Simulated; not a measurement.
# Cs, r2SCAN: a self-consistent calculation at fixed positions

Program: an electronic-structure code (development build), plane waves with its own PAW datasets. The system is an isolated atom, molecule or cluster in a periodic box.

## Input

Lengths are in Å, energies in eV and positions fractional. Keys for the starting density, mixing and convergence are left out.

```yaml
crystal:
  lattice:
    - [9.560942, 0.0, 0.0]
    - [0.0, 11.206863, 0.0]
    - [0.0, 0.0, 8.344038]
  atoms:
    - { symbol: Cs, position: [0.349969, 0.651205, 0.151343] }
kpoints:
  mp_grid: { grid: [1, 1, 1], shift: [0.0, 0.0, 0.0] }
magnetization:
  spin_polarized: false
scf:
  occupations: { method: fermi_dirac }
  lower_state_search: "off"
hamiltonian:
  pseudopotentials: { kind: paw }
  xc: r2scan
basis:
  ecutwfc: 500
```

## Result

- Free energy: -5685.4471 eV per cell, -5685.4471 eV per atom (its zero depends on the PAW datasets)
- Energy extrapolated to zero smearing: -5685.3778 eV per cell
- Valence electrons: 9
- k-points at the start of the run: 1
- Spin: not polarised

Electrons near each atom are the smooth valence density's integral over a sphere (radii in Å: Cs 1.40). The spheres may overlap, only waves up to 11 Å⁻¹ are summed, and the values aren't ionic charges.

| Atom | Electrons |
|---|---|
| Cs 1 | 6.65 |

Long-wave Fourier components of the smooth valence density, as its integral over the cell times exp(-iG·r), in electrons:

| h k l | d, Å | Re | Im |
|---|---|---|---|
| 0 1 0 | 11.207 | -4.66 | 6.52 |
| 1 0 0 | 9.561 | -4.48 | -6.17 |
| 0 0 1 | 8.344 | 4.19 | -5.87 |
| 1 1 0 | 7.274 | 6.99 | -0.05 |
| 1 -1 0 | 7.274 | -2.21 | 6.63 |
| 0 1 1 | 6.693 | 2.16 | 6.32 |
| 0 1 -1 | 6.693 | -6.67 | -0.01 |
| 1 0 1 | 6.287 | -6.47 | 0.05 |
| 1 0 -1 | 6.287 | 2.05 | -6.13 |
| 0 2 0 | 5.603 | -2.00 | -5.87 |
| 1 1 1 | 5.483 | 3.46 | -4.92 |
| 1 1 -1 | 5.483 | 3.53 | 4.88 |
| 1 -1 1 | 5.483 | 3.54 | 4.87 |
| 1 -1 -1 | 5.483 | -5.75 | 1.77 |

This state isn't known to be the ground state.
